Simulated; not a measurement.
# O4F8Cu8, PBE +U: a self-consistent calculation at fixed positions

Program: an electronic-structure code (development build), plane waves with its own PAW datasets. The cell is a known structure type with other elements put in, at an estimated volume. It was generated, and needn't be a real material.

## Input

Lengths are in Å, energies in eV and positions fractional. Keys for the starting density, mixing and convergence are left out.

```yaml
crystal:
  lattice:
    - [4.10810659, 3.56896152, 0.0]
    - [4.10810659, -3.56896152, 0.0]
    - [1.23276878, 0.0, -8.88413402]
  atoms:
    - { symbol: O, position: [0.392, 0.392, 0.3485] }
    - { symbol: O, position: [0.392, 0.392, 0.8485] }
    - { symbol: O, position: [0.608, 0.608, 0.1515] }
    - { symbol: O, position: [0.608, 0.608, 0.6515] }
    - { symbol: F, position: [0.854, 0.496, 0.4005] }
    - { symbol: F, position: [0.854, 0.496, 0.9005] }
    - { symbol: F, position: [0.504, 0.146, 0.0995] }
    - { symbol: F, position: [0.504, 0.146, 0.5995] }
    - { symbol: F, position: [0.146, 0.504, 0.0995] }
    - { symbol: F, position: [0.146, 0.504, 0.5995] }
    - { symbol: F, position: [0.496, 0.854, 0.4005] }
    - { symbol: F, position: [0.496, 0.854, 0.9005] }
    - { symbol: Cu, position: [0.2964, 0.7036, 0.25], spin: 1.0 }
    - { symbol: Cu, position: [0.2964, 0.7036, 0.75], spin: -1.0 }
    - { symbol: Cu, position: [0.7036, 0.2964, 0.25], spin: -1.0 }
    - { symbol: Cu, position: [0.7036, 0.2964, 0.75], spin: -1.0 }
    - { symbol: Cu, position: [0.2167, 0.2167, 0.49285], spin: -1.0 }
    - { symbol: Cu, position: [0.2167, 0.2167, 0.99285], spin: 1.0 }
    - { symbol: Cu, position: [0.7833, 0.7833, 0.00715], spin: -1.0 }
    - { symbol: Cu, position: [0.7833, 0.7833, 0.50715], spin: -1.0 }
kpoints:
  mp_grid: { grid: [4, 4, 2], shift: [0.0, 0.0, 0.0] }
magnetization:
  spin_polarized: true
scf:
  occupations: { method: methfessel_paxton, width: 0.0129 }
hamiltonian:
  pseudopotentials: { kind: paw }
  xc: pbe
  hubbard:
    projectors: all-electron-ortho-atomic
    sites: [{ species: Cu, l: d, u_eff: 3.1 }]
basis:
  ecutwfc: 420
```

## Result

- Free energy: -61709.5531 eV per cell, -3085.4777 eV per atom (its zero depends on the PAW datasets)
- Energy extrapolated to zero smearing: -61709.5531 eV per cell
- Valence electrons: 232
- k-points at the start of the run: 20
- Spin: collinear

Electrons near each atom are the smooth valence density's integral over a sphere (radii in Å: O 0.95, F 0.96, Cu 1.40). The spheres may overlap, only waves up to 11 Å⁻¹ are summed, and the values aren't ionic charges. The spin moments are the program's own, from other spheres that don't overlap.

| Atom | Electrons | Spin moment, μB |
|---|---|---|
| O 1 | 5.62 | 0.07 |
| O 2 | 5.62 | -0.07 |
| O 3 | 5.61 | 0.49 |
| O 4 | 5.61 | -0.49 |
| F 5 | 6.67 | 0.03 |
| F 6 | 6.67 | -0.03 |
| F 7 | 6.67 | 0.08 |
| F 8 | 6.67 | -0.08 |
| F 9 | 6.67 | 0.08 |
| F 10 | 6.67 | -0.08 |
| F 11 | 6.67 | 0.03 |
| F 12 | 6.67 | -0.03 |
| Cu 13 | 18.78 | 0.43 |
| Cu 14 | 18.78 | -0.43 |
| Cu 15 | 18.78 | 0.43 |
| Cu 16 | 18.78 | -0.43 |
| Cu 17 | 19.01 | -0.35 |
| Cu 18 | 19.01 | 0.35 |
| Cu 19 | 19.04 | 0.17 |
| Cu 20 | 19.04 | -0.17 |

Long-wave Fourier components of the smooth valence density, as its integral over the cell times exp(-iG·r), in electrons:

| h k l | d, Å | Re | Im |
|---|---|---|---|
| 0 1 0 | 5.366 | -33.3 | 0.03 |
| 1 0 0 | 5.366 | -33.3 | 0.03 |
| 0 0 2 | 4.442 | 8.89 | 0.03 |
| 1 1 0 | 4.069 | -19.5 | 0.05 |
| 0 1 2 | 3.585 | 32.4 | 0.05 |
| 1 0 2 | 3.585 | 32.4 | 0.05 |
| 1 -1 0 | 3.569 | 0.06 | 0.00 |
| 0 1 -2 | 3.279 | 31.7 | 0.04 |
| 1 0 -2 | 3.279 | 31.7 | 0.04 |
| 1 1 2 | 3.230 | -103 | 0.04 |
| 1 1 -2 | 2.814 | -135 | 0.01 |
| 1 -1 2 | 2.782 | 88.4 | 0.01 |
| 1 -1 -2 | 2.782 | 88.4 | -0.01 |
| 0 2 0 | 2.683 | -77.4 | 0.05 |

This state isn't known to be the ground state.
